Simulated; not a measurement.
# P3Ag3Ca3, Hartree-Fock: a self-consistent calculation at fixed positions

Program: an electronic-structure code (development build), plane waves with its own PAW datasets. The cell is strained, with displaced atoms. It was generated, and needn't be a real material.

## Input

Lengths are in Å, energies in eV and positions fractional. Keys for the starting density, mixing and convergence are left out.

```yaml
crystal:
  lattice:
    - [7.034908, 0.005933, -0.002714]
    - [-3.512316, 6.10268, 0.044657]
    - [-0.001608, 0.029623, 4.185531]
  atoms:
    - { symbol: P, position: [0.315734, 0.648499, 0.008954] }
    - { symbol: P, position: [0.658048, 0.354241, 0.01433] }
    - { symbol: Ag, position: [0.258596, 0.999416, 0.953761] }
    - { symbol: Ag, position: [0.765964, 0.737548, 0.017765] }
    - { symbol: Ag, position: [0.993271, 0.245419, 0.992656] }
    - { symbol: Ca, position: [0.552245, 0.948152, 0.509551] }
    - { symbol: Ca, position: [0.420509, 0.406145, 0.503381] }
    - { symbol: Ca, position: [0.971247, 0.565901, 0.547943] }
    - { symbol: P, position: [0.98854, 0.963052, 0.434486] }
kpoints:
  mp_grid: { grid: [2, 2, 3], shift: [0, 0, 0] }
magnetization:
  spin_polarized: false
scf:
  occupations: { method: fermi_dirac }
hamiltonian:
  pseudopotentials: { kind: paw }
  xc: hf
basis:
  ecutwfc: 420
```

## Result

The hybrid ran on the mesh above. Its free energy and density were then corrected to a 3×3×4 mesh, by adding the change that a PBE run showed between the two meshes.

- Free energy: -30229.9036 eV per cell, -3358.8782 eV per atom (its zero depends on the PAW datasets)
- Valence electrons: 102
- k-points at the start of the run: 8
- Spin: not polarised

Electrons near each atom are the smooth valence density's integral over a sphere (radii in Å: P 1.39, Ag 1.40, Ca 1.40). The spheres may overlap, only waves up to 11 Å⁻¹ are summed, and the values aren't ionic charges.

| Atom | Electrons |
|---|---|
| P 1 | 4.69 |
| P 2 | 4.78 |
| Ag 3 | 18.18 |
| Ag 4 | 18.37 |
| Ag 5 | 18.12 |
| Ca 6 | 8.36 |
| Ca 7 | 8.41 |
| Ca 8 | 8.46 |
| P 9 | 4.71 |

Long-wave Fourier components of the smooth valence density, as the integral over the cell of the density times exp(-iG·r), in electrons:

| h k l | d, Å | Re | Im |
|---|---|---|---|
| 0 1 0 | 6.105 | 8.58 | 2.39 |
| 1 0 0 | 6.100 | 11.1 | 0.81 |
| 1 -1 0 | 6.091 | 11.0 | -4.34 |
| 0 0 1 | 4.185 | 27.9 | 4.32 |
| 1 1 0 | 3.526 | -15.7 | -19.6 |
| 1 -2 0 | 3.520 | -16.1 | -13.4 |
| 2 -1 0 | 3.517 | -10.0 | 17.7 |
| 0 1 1 | 3.475 | 13.7 | 0.46 |
| 1 -1 -1 | 3.462 | 8.31 | 2.75 |
| 1 0 1 | 3.461 | 20.6 | 1.39 |
| 1 0 -1 | 3.441 | 10.1 | -0.25 |
| 1 -1 1 | 3.437 | 15.6 | -5.82 |
| 0 1 -1 | 3.429 | 10.7 | -3.43 |
| 0 2 0 | 3.053 | -1.73 | 2.74 |

This state isn't known to be the ground state.
